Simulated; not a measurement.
# B2Br6, a composed functional: a self-consistent calculation at fixed positions

Program: an electronic-structure code (development build), plane waves with its own PAW datasets. The cell is strained, with displaced atoms. It was generated, and needn't be a real material.

## Input

Lengths are in Å, energies in eV and positions fractional. Keys for the starting density, mixing and convergence are left out.

```yaml
crystal:
  lattice:
    - [6.41819, -0.179006, 0.012492]
    - [-3.364119, 5.821515, 0.058378]
    - [0.0133, 0.07945, 6.898001]
  atoms:
    - { symbol: B, position: [0.326906, 0.673706, 0.243249] }
    - { symbol: B, position: [0.645083, 0.31098, 0.751449] }
    - { symbol: Br, position: [0.048786, 0.351078, 0.244296] }
    - { symbol: Br, position: [0.687055, 0.04969, 0.756419] }
    - { symbol: Br, position: [0.666398, 0.699896, 0.268845] }
    - { symbol: Br, position: [0.946554, 0.631444, 0.760199] }
    - { symbol: Br, position: [0.333472, 0.994017, 0.232052] }
    - { symbol: Br, position: [0.363017, 0.331054, 0.741638] }
kpoints:
  mp_grid: { grid: [4, 3, 3], shift: [0.5, 0.5, 0.5] }
magnetization:
  spin_polarized: false
scf:
  occupations: { method: cold, width: 0.1535 }
  lower_state_search: "off"
hamiltonian:
  pseudopotentials: { kind: paw }
  xc:
    exchange: { pbe: { weight: 1.0, kappa: 1.293, mu: 0.1355 } }
    correlation: lda
basis:
  ecutwfc: 420
```

## Result

- Free energy: -16988.1904 eV per cell, -2123.5238 eV per atom (its zero depends on the PAW datasets)
- Energy extrapolated to zero smearing: -16988.1904 eV per cell
- Valence electrons: 48
- k-points at the start of the run: 18
- Spin: not polarised

Electrons near each atom are the smooth valence density's integral over a sphere (radii in Å: B 1.15, Br 1.40). The spheres may overlap, only waves up to 11 Å⁻¹ are summed, and the values aren't ionic charges.

| Atom | Electrons |
|---|---|
| B 1 | 2.56 |
| B 2 | 2.98 |
| Br 3 | 6.14 |
| Br 4 | 6.19 |
| Br 5 | 6.07 |
| Br 6 | 6.15 |
| Br 7 | 6.04 |
| Br 8 | 6.22 |

Long-wave Fourier components of the smooth valence density, as its integral over the cell times exp(-iG·r), in electrons:

| h k l | d, Å | Re | Im |
|---|---|---|---|
| 0 0 1 | 6.897 | 0.61 | 0.10 |
| 1 -1 0 | 5.729 | -2.11 | -0.46 |
| 0 1 0 | 5.724 | -2.54 | -1.47 |
| 1 0 0 | 5.467 | -3.12 | 0.88 |
| 0 1 1 | 4.455 | 7.00 | -1.51 |
| 1 -1 -1 | 4.423 | -7.73 | 0.34 |
| 1 -1 1 | 4.392 | 4.88 | -1.22 |
| 0 1 -1 | 4.356 | -5.63 | 1.08 |
| 1 0 1 | 4.316 | -6.20 | -1.01 |
| 1 0 -1 | 4.253 | 7.13 | -0.09 |
| 0 0 2 | 3.448 | -23.9 | 0.05 |
| 1 -2 0 | 3.361 | -6.86 | -0.93 |
| 2 -1 0 | 3.205 | -5.35 | 0.66 |
| 1 1 0 | 3.203 | -7.86 | 0.89 |

This state isn't known to be the ground state.
